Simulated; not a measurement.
# Y3Ge6Rh6, PBE: a self-consistent calculation at fixed positions

Program: an electronic-structure code (development build), plane waves with its own PAW datasets. The cell is a slab in vacuum. It was generated, and needn't be a real material.

## Input

Lengths are in Å, energies in eV and positions fractional. Keys for the starting density, mixing and convergence are left out.

```yaml
crystal:
  lattice:
    - [4.040441, 0.0, 0.0]
    - [-0.082135, -4.079209, 0.0]
    - [0.0, 0.0, 23.811802]
  atoms:
    - { symbol: "Y", position: [0.306601, 0.324509, 0.131524] }
    - { symbol: "Y", position: [0.791761, 0.832906, 0.340646] }
    - { symbol: "Y", position: [0.291467, 0.345746, 0.541373] }
    - { symbol: Ge, position: [0.804507, 0.837865, 0.179555] }
    - { symbol: Ge, position: [0.29311, 0.340822, 0.385582] }
    - { symbol: Ge, position: [0.76602, 0.828475, 0.591128] }
    - { symbol: Ge, position: [0.78376, 0.817245, 0.079822] }
    - { symbol: Ge, position: [0.304841, 0.318061, 0.28499] }
    - { symbol: Ge, position: [0.772152, 0.862306, 0.489766] }
    - { symbol: Rh, position: [0.300333, 0.830967, 0.030084] }
    - { symbol: Rh, position: [0.786883, 0.321361, 0.232412] }
    - { symbol: Rh, position: [0.270877, 0.861842, 0.44117] }
    - { symbol: Rh, position: [0.845557, 0.329654, 0.028201] }
    - { symbol: Rh, position: [0.26188, 0.84679, 0.228288] }
    - { symbol: Rh, position: [0.807349, 0.341494, 0.436306] }
kpoints:
  mp_grid: { grid: [5, 5, 1], shift: [0.5, 0.5, 0.0] }
magnetization:
  spin_polarized: false
scf:
  occupations: { method: fermi_dirac }
  lower_state_search: "off"
hamiltonian:
  pseudopotentials: { kind: paw }
  xc: pbe
basis:
  ecutwfc: 420
```

## Result

- Free energy: -75740.3542 eV per cell, -5049.3569 eV per atom (its zero depends on the PAW datasets)
- Energy extrapolated to zero smearing: -75740.2075 eV per cell
- Valence electrons: 219
- k-points at the start of the run: 13
- Spin: not polarised

Electrons near each atom are the smooth valence density's integral over a sphere (radii in Å: Y 1.40, Ge 1.40, Rh 1.40). The spheres may overlap, only waves up to 11 Å⁻¹ are summed, and the values aren't ionic charges.

| Atom | Electrons |
|---|---|
| Y 1 | 8.94 |
| Y 2 | 8.94 |
| Y 3 | 8.89 |
| Ge 4 | 13.84 |
| Ge 5 | 13.68 |
| Ge 6 | 12.84 |
| Ge 7 | 13.70 |
| Ge 8 | 13.58 |
| Ge 9 | 13.72 |
| Rh 10 | 16.28 |
| Rh 11 | 16.64 |
| Rh 12 | 16.69 |
| Rh 13 | 16.23 |
| Rh 14 | 16.73 |
| Rh 15 | 16.69 |

Long-wave Fourier components of the smooth valence density, as its integral over the cell times exp(-iG·r), in electrons:

| h k l | d, Å | Re | Im |
|---|---|---|---|
| 0 0 1 | 23.812 | -23.8 | -102 |
| 0 0 2 | 11.906 | 33.5 | -16.3 |
| 0 0 3 | 7.937 | -9.66 | -16.5 |
| 0 0 4 | 5.953 | 31.7 | -0.46 |
| 0 0 5 | 4.762 | 34.4 | -50.3 |
| 0 1 0 | 4.079 | 12.0 | 10.5 |
| 1 0 0 | 4.040 | 7.81 | 13.2 |
| 0 1 1 | 4.021 | -7.80 | 4.04 |
| 0 1 -1 | 4.021 | 6.35 | 4.75 |
| 1 0 1 | 3.983 | -1.87 | -1.01 |
| 1 0 -1 | 3.983 | 10.0 | 3.57 |
| 0 0 6 | 3.969 | -24.9 | -22.5 |
| 0 1 2 | 3.859 | 31.0 | 1.23 |
| 0 1 -2 | 3.859 | -17.9 | 25.8 |

This state isn't known to be the ground state.
